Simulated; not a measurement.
# F6NbAgCs2, r2SCAN: a self-consistent calculation at fixed positions

Program: an electronic-structure code (development build), plane waves with its own PAW datasets. The cell is a known structure type with other elements put in, at an estimated volume. It was generated, and needn't be a real material.

## Input

Lengths are in Å, energies in eV and positions fractional. Keys for the starting density, mixing and convergence are left out.

```yaml
crystal:
  lattice:
    - [0.0, 4.373627, 4.373627]
    - [4.373627, 0.0, 4.373627]
    - [4.373627, 4.373627, 0.0]
  atoms:
    - { symbol: F, position: [0.77, 0.23, 0.23] }
    - { symbol: F, position: [0.23, 0.77, 0.23] }
    - { symbol: F, position: [0.23, 0.77, 0.77] }
    - { symbol: F, position: [0.77, 0.23, 0.77] }
    - { symbol: F, position: [0.23, 0.23, 0.77] }
    - { symbol: F, position: [0.77, 0.77, 0.23] }
    - { symbol: Nb, position: [0.5, 0.5, 0.5] }
    - { symbol: Ag, position: [0.0, 0.0, 0.0] }
    - { symbol: Cs, position: [0.25, 0.25, 0.25] }
    - { symbol: Cs, position: [0.75, 0.75, 0.75] }
kpoints:
  mp_grid: { grid: [4, 4, 4], shift: [0.0, 0.0, 0.0] }
magnetization:
  spin_polarized: false
scf:
  occupations: { method: fermi_dirac, width: 0.013 }
  lower_state_search: "off"
hamiltonian:
  pseudopotentials: { kind: paw }
  xc: r2scan
basis:
  ecutwfc: 500
```

## Result

- Free energy: -28400.3880 eV per cell, -2840.0388 eV per atom (its zero depends on the PAW datasets)
- Energy extrapolated to zero smearing: -28400.3703 eV per cell
- Valence electrons: 92
- k-points at the start of the run: 8
- Spin: not polarised

Electrons near each atom are the smooth valence density's integral over a sphere (radii in Å: F 0.96, Nb 1.40, Ag 1.40, Cs 1.40). The spheres may overlap, only waves up to 11 Å⁻¹ are summed, and the values aren't ionic charges.

| Atom | Electrons |
|---|---|
| F 1 | 6.74 |
| F 2 | 6.74 |
| F 3 | 6.74 |
| F 4 | 6.74 |
| F 5 | 6.74 |
| F 6 | 6.74 |
| Nb 7 | 10.83 |
| Ag 8 | 18.82 |
| Cs 9 | 6.71 |
| Cs 10 | 6.71 |

Long-wave Fourier components of the smooth valence density, as its integral over the cell times exp(-iG·r), in electrons:

| h k l | d, Å | Re | Im |
|---|---|---|---|
| 0 0 1 | 5.050 | 11.3 | 0.00 |
| 0 1 0 | 5.050 | 11.3 | 0.00 |
| 1 0 0 | 5.050 | 11.3 | 0.00 |
| 1 1 1 | 5.050 | 11.3 | 0.00 |
| 0 1 1 | 4.374 | 27.2 | 0.00 |
| 1 0 1 | 4.374 | 27.2 | 0.00 |
| 1 1 0 | 4.374 | 27.2 | 0.00 |
| 1 2 1 | 3.093 | 15.7 | 0.00 |
| 2 1 1 | 3.093 | 15.7 | 0.00 |
| 0 1 -1 | 3.093 | 15.7 | 0.00 |
| 1 0 -1 | 3.093 | 15.7 | 0.00 |
| 1 1 2 | 3.093 | 15.7 | 0.00 |
| 1 -1 0 | 3.093 | 15.7 | 0.00 |
| 0 1 2 | 2.637 | 4.48 | 0.00 |

This state isn't known to be the ground state.
